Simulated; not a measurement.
# Cs2F6HK, PBE: a self-consistent calculation at fixed positions

Program: an electronic-structure code (development build), plane waves with its own PAW datasets. The cell is a known structure type with other elements put in, at an estimated volume, with no exact symmetry. It was generated, and needn't be a real material.

## Input

Lengths are in Å, energies in eV and positions fractional. Keys for the starting density, mixing and convergence are left out.

```yaml
crystal:
  lattice:
    - [-0.00251423, 4.53696193, 4.51235671]
    - [4.46505461, -0.00585758, 4.51570005]
    - [4.43513991, 4.51039056, 0.02405713]
  atoms:
    - { symbol: Cs, position: [0.248155, 0.245069, 0.254227] }
    - { symbol: Cs, position: [0.754896, 0.749934, 0.747576] }
    - { symbol: F, position: [0.776893, 0.217676, 0.218692] }
    - { symbol: F, position: [0.219351, 0.779422, 0.216523] }
    - { symbol: F, position: [0.224703, 0.769013, 0.785154] }
    - { symbol: F, position: [0.769569, 0.224077, 0.78646] }
    - { symbol: F, position: [0.214549, 0.220496, 0.783151] }
    - { symbol: F, position: [0.771376, 0.779789, 0.221357] }
    - { symbol: H, position: [0.997354, 0.005317, 0.996483] }
    - { symbol: K, position: [0.496444, 0.502622, 0.503461] }
kpoints:
  mp_grid: { grid: [4, 4, 4], shift: [0.5, 0.5, 0.5] }
magnetization:
  spin_polarized: false
scf:
  occupations: { method: fermi_dirac, width: 0.1048 }
hamiltonian:
  pseudopotentials: { kind: paw }
  xc: pbe
basis:
  ecutwfc: 420
```

## Result

- Free energy: -17744.4261 eV per cell, -1774.4426 eV per atom (its zero depends on the PAW datasets)
- Energy extrapolated to zero smearing: -17744.1313 eV per cell
- Valence electrons: 70
- k-points at the start of the run: 32
- Spin: not polarised

Electrons near each atom are the smooth valence density's integral over a sphere (radii in Å: Cs 1.40, F 0.96, H 0.66, K 1.40). The spheres may overlap, only waves up to 11 Å⁻¹ are summed, and the values aren't ionic charges.

| Atom | Electrons |
|---|---|
| Cs 1 | 6.69 |
| Cs 2 | 6.69 |
| F 3 | 6.53 |
| F 4 | 6.53 |
| F 5 | 6.54 |
| F 6 | 6.54 |
| F 7 | 6.53 |
| F 8 | 6.53 |
| H 9 | 0.24 |
| K 10 | 7.94 |

Long-wave Fourier components of the smooth valence density, as its integral over the cell times exp(-iG·r), in electrons:

| h k l | d, Å | Re | Im |
|---|---|---|---|
| 0 1 0 | 5.203 | 0.54 | 0.16 |
| 1 0 0 | 5.198 | 0.34 | 0.01 |
| 1 1 1 | 5.194 | 0.94 | 0.30 |
| 0 0 1 | 5.157 | 1.43 | 0.08 |
| 1 0 1 | 4.527 | 10.2 | 0.05 |
| 1 1 0 | 4.502 | 10.2 | 0.22 |
| 0 1 1 | 4.451 | 10.2 | -1.16 |
| 2 1 1 | 3.199 | 2.67 | -1.09 |
| 1 -1 0 | 3.185 | 2.41 | 0.58 |
| 0 1 -1 | 3.185 | 2.80 | 0.63 |
| 1 2 1 | 3.175 | 2.62 | -1.03 |
| 1 1 2 | 3.162 | 3.02 | -0.23 |
| 1 0 -1 | 3.156 | 2.58 | 0.01 |
| 2 0 1 | 2.731 | -6.81 | -0.31 |

This state isn't known to be the ground state.
